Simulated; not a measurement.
# Cd2Bi4S8, PBE: a self-consistent calculation at fixed positions

Program: an electronic-structure code (development build), plane waves with its own PAW datasets. The cell is a known structure type with other elements put in, then strained and with its atoms displaced. It was generated, and needn't be a real material.

## Input

Lengths are in Å, energies in eV and positions fractional. Keys for the starting density, mixing and convergence are left out.

```yaml
crystal:
  lattice:
    - [-0.126366, 4.03365, -0.046698]
    - [7.167247, -2.237343, -0.059495]
    - [-0.379305, 2.172831, -12.284634]
  atoms:
    - { symbol: Cd, position: [0.996008, 0.999683, 0.001272] }
    - { symbol: Cd, position: [0.985296, 0.497293, 0.507461] }
    - { symbol: Bi, position: [0.218488, 0.087236, 0.631976] }
    - { symbol: Bi, position: [0.773429, 0.91379, 0.364253] }
    - { symbol: Bi, position: [0.340755, 0.54815, 0.858463] }
    - { symbol: Bi, position: [0.634324, 0.435234, 0.136916] }
    - { symbol: S, position: [0.675576, 0.322268, 0.935272] }
    - { symbol: S, position: [0.314767, 0.701794, 0.068647] }
    - { symbol: S, position: [0.033761, 0.843558, 0.823247] }
    - { symbol: S, position: [0.974797, 0.16201, 0.169927] }
    - { symbol: S, position: [0.631064, 0.830037, 0.573677] }
    - { symbol: S, position: [0.390351, 0.181917, 0.42303] }
    - { symbol: S, position: [0.843647, 0.366216, 0.678736] }
    - { symbol: S, position: [0.157735, 0.627965, 0.325177] }
kpoints:
  mp_grid: { grid: [5, 3, 2], shift: [0.0, 0.5, 0.5] }
magnetization:
  spin_polarized: false
scf:
  occupations: { method: fermi_dirac }
  lower_state_search: "off"
hamiltonian:
  pseudopotentials: { kind: paw }
  xc: pbe
basis:
  ecutwfc: 420
```

## Result

- Free energy: -73316.7271 eV per cell, -5236.9091 eV per atom (its zero depends on the PAW datasets)
- Energy extrapolated to zero smearing: -73316.7268 eV per cell
- Valence electrons: 148
- k-points at the start of the run: 15
- Spin: not polarised

Electrons near each atom are the smooth valence density's integral over a sphere (radii in Å: Cd 1.40, Bi 1.40, S 1.32). The spheres may overlap, only waves up to 11 Å⁻¹ are summed, and the values aren't ionic charges.

| Atom | Electrons |
|---|---|
| Cd 1 | 18.74 |
| Cd 2 | 18.77 |
| Bi 3 | 12.65 |
| Bi 4 | 12.62 |
| Bi 5 | 12.60 |
| Bi 6 | 12.63 |
| S 7 | 5.32 |
| S 8 | 5.21 |
| S 9 | 5.25 |
| S 10 | 5.32 |
| S 11 | 5.27 |
| S 12 | 5.25 |
| S 13 | 5.34 |
| S 14 | 5.26 |

Long-wave Fourier components of the smooth valence density, as its integral over the cell times exp(-iG·r), in electrons:

| h k l | d, Å | Re | Im |
|---|---|---|---|
| 0 0 1 | 12.261 | -0.22 | 0.73 |
| 0 1 0 | 7.094 | -2.72 | -1.67 |
| 0 1 -1 | 6.175 | 3.04 | 1.33 |
| 0 0 2 | 6.131 | 29.2 | -2.26 |
| 0 1 1 | 6.106 | 6.58 | -1.80 |
| 0 1 -2 | 4.668 | 20.4 | -0.74 |
| 0 1 2 | 4.609 | -14.9 | -0.26 |
| 0 0 3 | 4.087 | 0.26 | 0.70 |
| 1 -1 1 | 3.905 | 26.9 | 0.13 |
| 1 -1 0 | 3.872 | 11.1 | -0.77 |
| 1 0 1 | 3.778 | 10.4 | 0.26 |
| 1 0 0 | 3.756 | 24.9 | 1.02 |
| 1 -1 2 | 3.587 | -19.5 | -1.46 |
| 0 1 -3 | 3.561 | 45.5 | 2.61 |

This state isn't known to be the ground state.
